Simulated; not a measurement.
# CrK2F6, a composed functional: a self-consistent calculation at fixed positions

Program: an electronic-structure code (development build), plane waves with its own PAW datasets. The cell is a known structure type with other elements put in, at an estimated volume. It was generated, and needn't be a real material.

## Input

Lengths are in Å, energies in eV and positions fractional. Keys for the starting density, mixing and convergence are left out.

```yaml
crystal:
  lattice:
    - [0.0, 4.145395, 4.145395]
    - [4.145395, 0.0, 4.145395]
    - [4.145395, 4.145395, 0.0]
  atoms:
    - { symbol: Cr, position: [0.0, 0.0, 0.0] }
    - { symbol: K, position: [0.25, 0.25, 0.25] }
    - { symbol: K, position: [0.75, 0.75, 0.75] }
    - { symbol: F, position: [0.798, 0.202, 0.202] }
    - { symbol: F, position: [0.202, 0.798, 0.202] }
    - { symbol: F, position: [0.202, 0.798, 0.798] }
    - { symbol: F, position: [0.798, 0.202, 0.798] }
    - { symbol: F, position: [0.202, 0.202, 0.798] }
    - { symbol: F, position: [0.798, 0.798, 0.202] }
kpoints:
  mp_grid: { grid: [2, 2, 2], shift: [0, 0, 0] }
magnetization:
  spin_polarized: false
scf:
  occupations: { method: cold, width: 0.0169 }
hamiltonian:
  pseudopotentials: { kind: paw }
  xc:
    exchange: pbe
    correlation: pbe
    exx: { coeff: 0.187, omega: 0.105 }
basis:
  ecutwfc: 420
```

## Result

The hybrid ran on the mesh above. Its free energy and density were then corrected to a 4×4×4 mesh, by adding the change that a PBE run showed between the two meshes.

- Free energy: -11306.3831 eV per cell, -1256.2648 eV per atom (its zero depends on the PAW datasets)
- Valence electrons: 74
- k-points at the start of the run: 3
- Spin: not polarised

Electrons near each atom are the smooth valence density's integral over a sphere (radii in Å: Cr 1.40, K 1.40, F 0.96). The spheres may overlap, only waves up to 11 Å⁻¹ are summed, and the values aren't ionic charges.

| Atom | Electrons |
|---|---|
| Cr 1 | 18.57 |
| K 2 | 7.80 |
| K 3 | 7.80 |
| F 4 | 6.85 |
| F 5 | 6.85 |
| F 6 | 6.85 |
| F 7 | 6.85 |
| F 8 | 6.85 |
| F 9 | 6.85 |

Long-wave Fourier components of the smooth valence density, as its integral over the cell times exp(-iG·r), in electrons:

| h k l | d, Å | Re | Im |
|---|---|---|---|
| 0 0 1 | 4.787 | 22.8 | 0.00 |
| 0 1 0 | 4.787 | 22.8 | 0.00 |
| 1 0 0 | 4.787 | 22.8 | 0.00 |
| 1 1 1 | 4.787 | 22.8 | 0.00 |
| 0 1 1 | 4.145 | 12.8 | 0.00 |
| 1 0 1 | 4.145 | 12.8 | 0.00 |
| 1 1 0 | 4.145 | 12.8 | 0.00 |
| 0 1 -1 | 2.931 | 11.9 | 0.00 |
| 1 0 -1 | 2.931 | 11.9 | 0.00 |
| 1 1 2 | 2.931 | 11.9 | 0.00 |
| 1 -1 0 | 2.931 | 11.9 | 0.00 |
| 1 2 1 | 2.931 | 11.9 | 0.00 |
| 2 1 1 | 2.931 | 11.9 | 0.00 |
| 0 1 2 | 2.500 | 6.15 | 0.00 |

This state isn't known to be the ground state.
